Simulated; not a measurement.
# Cs2FeBr6Na, PBE: a self-consistent calculation at fixed positions

Program: an electronic-structure code (development build), plane waves with its own PAW datasets. The cell is a known structure type with other elements put in, then strained and with its atoms displaced. It was generated, and needn't be a real material.

## Input

Lengths are in Å, energies in eV and positions fractional. Keys for the starting density, mixing and convergence are left out.

```yaml
crystal:
  lattice:
    - [0.029353, 5.317335, 5.354921]
    - [5.006095, 0.007853, 5.376421]
    - [4.971196, 5.303936, 0.042752]
  atoms:
    - { symbol: Cs, position: [0.742489, 0.749425, 0.762016] }
    - { symbol: Cs, position: [0.255253, 0.23719, 0.254395] }
    - { symbol: Fe, position: [0.997622, 0.993936, 0.011769] }
    - { symbol: Br, position: [0.771215, 0.766709, 0.221862] }
    - { symbol: Br, position: [0.221468, 0.237407, 0.770101] }
    - { symbol: Br, position: [0.223731, 0.773765, 0.776651] }
    - { symbol: Br, position: [0.769777, 0.225305, 0.230864] }
    - { symbol: Br, position: [0.755942, 0.244238, 0.783633] }
    - { symbol: Br, position: [0.240815, 0.773086, 0.212406] }
    - { symbol: Na, position: [0.501911, 0.502464, 0.510117] }
kpoints:
  mp_grid: { grid: [3, 3, 3], shift: [0.0, 0.5, 0.0] }
magnetization:
  spin_polarized: false
scf:
  occupations: { method: fermi_dirac }
  lower_state_search: "off"
hamiltonian:
  pseudopotentials: { kind: paw }
  xc: pbe
basis:
  ecutwfc: 420
```

## Result

- Free energy: -34018.1841 eV per cell, -3401.8184 eV per atom (its zero depends on the PAW datasets)
- Energy extrapolated to zero smearing: -34018.0561 eV per cell
- Valence electrons: 85
- k-points at the start of the run: 14
- Spin: not polarised

Electrons near each atom are the smooth valence density's integral over a sphere (radii in Å: Cs 1.40, Fe 1.40, Br 1.40, Na 1.40). The spheres may overlap, only waves up to 11 Å⁻¹ are summed, and the values aren't ionic charges.

| Atom | Electrons |
|---|---|
| Cs 1 | 6.70 |
| Cs 2 | 6.70 |
| Fe 3 | 16.00 |
| Br 4 | 6.14 |
| Br 5 | 6.12 |
| Br 6 | 6.22 |
| Br 7 | 6.22 |
| Br 8 | 6.13 |
| Br 9 | 6.16 |
| Na 10 | 8.31 |

Long-wave Fourier components of the smooth valence density, as its integral over the cell times exp(-iG·r), in electrons:

| h k l | d, Å | Re | Im |
|---|---|---|---|
| 1 1 1 | 6.035 | 11.0 | 0.42 |
| 0 1 0 | 6.024 | 10.7 | 0.60 |
| 1 0 0 | 5.989 | 9.81 | 0.39 |
| 0 0 1 | 5.969 | 12.5 | -0.49 |
| 1 1 0 | 5.344 | 20.6 | -0.39 |
| 1 0 1 | 5.307 | 20.7 | -0.65 |
| 0 1 1 | 4.974 | 20.5 | -1.10 |
| 2 1 1 | 3.773 | 20.8 | -0.92 |
| 0 1 -1 | 3.758 | 20.8 | 3.61 |
| 1 2 1 | 3.664 | 20.5 | -1.07 |
| 1 -1 0 | 3.631 | 20.4 | -0.92 |
| 1 1 2 | 3.627 | 20.8 | -1.97 |
| 1 0 -1 | 3.618 | 20.4 | 1.64 |
| 2 2 1 | 3.213 | 4.90 | 1.05 |

This state isn't known to be the ground state.
